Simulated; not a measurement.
# Li2Ba4Ru2O12, PBE: a self-consistent calculation at fixed positions

Program: an electronic-structure code (development build), plane waves with its own PAW datasets. The cell is a slab in vacuum. It was generated, and needn't be a real material.

## Input

Lengths are in Å, energies in eV and positions fractional. Keys for the starting density, mixing and convergence are left out.

```yaml
crystal:
  lattice:
    - [5.811013, 0.0, 0.0]
    - [-2.896384, 5.031237, 0.0]
    - [0.0, 0.0, 18.451519]
  atoms:
    - { symbol: Li, position: [0.488341, 0.533438, 0.02781] }
    - { symbol: Li, position: [0.115635, 0.889318, 0.295692] }
    - { symbol: Ba, position: [0.447412, 0.56781, 0.221206] }
    - { symbol: Ba, position: [0.135644, 0.902896, 0.474127] }
    - { symbol: Ba, position: [0.082632, 0.878841, 0.112096] }
    - { symbol: Ba, position: [0.829428, 0.229423, 0.351244] }
    - { symbol: Ru, position: [0.83703, 0.209797, 0.158192] }
    - { symbol: Ru, position: [0.445989, 0.526744, 0.414978] }
    - { symbol: O, position: [0.090179, 0.341002, 0.083465] }
    - { symbol: O, position: [0.802596, 0.723387, 0.352064] }
    - { symbol: O, position: [0.944241, 0.508698, 0.2089] }
    - { symbol: O, position: [0.612341, 0.857554, 0.462736] }
    - { symbol: O, position: [0.502538, 0.083323, 0.2339] }
    - { symbol: O, position: [0.116095, 0.332098, 0.470377] }
    - { symbol: O, position: [0.628186, 0.909761, 0.091855] }
    - { symbol: O, position: [0.285591, 0.240308, 0.362255] }
    - { symbol: O, position: [0.944108, 0.043062, 0.216311] }
    - { symbol: O, position: [0.598656, 0.348144, 0.469744] }
    - { symbol: O, position: [0.586052, 0.308809, 0.10084] }
    - { symbol: O, position: [0.272179, 0.720605, 0.363391] }
kpoints:
  mp_grid: { grid: [4, 4, 1], shift: [0.0, 0.5, 0.0] }
magnetization:
  spin_polarized: false
scf:
  occupations: { method: fermi_dirac }
  lower_state_search: "off"
hamiltonian:
  pseudopotentials: { kind: paw }
  xc: pbe
basis:
  ecutwfc: 420
```

## Result

- Free energy: -42776.0371 eV per cell, -2138.8019 eV per atom (its zero depends on the PAW datasets)
- Energy extrapolated to zero smearing: -42775.8215 eV per cell
- Valence electrons: 150
- k-points at the start of the run: 8
- Spin: not polarised

Electrons near each atom are the smooth valence density's integral over a sphere (radii in Å: Li 1.40, Ba 1.40, Ru 1.40, O 0.95). The spheres may overlap, only waves up to 11 Å⁻¹ are summed, and the values aren't ionic charges.

| Atom | Electrons |
|---|---|
| Li 1 | 2.53 |
| Li 2 | 3.31 |
| Ba 3 | 7.37 |
| Ba 4 | 7.40 |
| Ba 5 | 7.44 |
| Ba 6 | 7.42 |
| Ru 7 | 16.38 |
| Ru 8 | 16.11 |
| O 9 | 5.60 |
| O 10 | 5.57 |
| O 11 | 5.70 |
| O 12 | 5.56 |
| O 13 | 5.52 |
| O 14 | 5.57 |
| O 15 | 5.56 |
| O 16 | 5.76 |
| O 17 | 5.77 |
| O 18 | 5.54 |
| O 19 | 5.54 |
| O 20 | 5.58 |

Long-wave Fourier components of the smooth valence density, as its integral over the cell times exp(-iG·r), in electrons:

| h k l | d, Å | Re | Im |
|---|---|---|---|
| 0 0 1 | 18.451 | -19.7 | -94.5 |
| 0 0 2 | 9.226 | 3.95 | 0.92 |
| 0 0 3 | 6.151 | -27.1 | -42.1 |
| 1 0 0 | 5.036 | -3.07 | 5.90 |
| 0 1 0 | 5.031 | -4.68 | -14.4 |
| 1 -1 0 | 5.028 | 5.27 | 16.2 |
| 1 0 1 | 4.858 | 19.6 | 11.0 |
| 1 0 -1 | 4.858 | 3.84 | 15.4 |
| 0 1 1 | 4.854 | -0.59 | -8.43 |
| 0 1 -1 | 4.854 | 20.8 | -9.64 |
| 1 -1 1 | 4.851 | -3.51 | 3.70 |
| 1 -1 -1 | 4.851 | -25.3 | 0.26 |
| 0 0 4 | 4.613 | -17.0 | 22.4 |
| 1 0 2 | 4.420 | 5.09 | -23.6 |

This state isn't known to be the ground state.
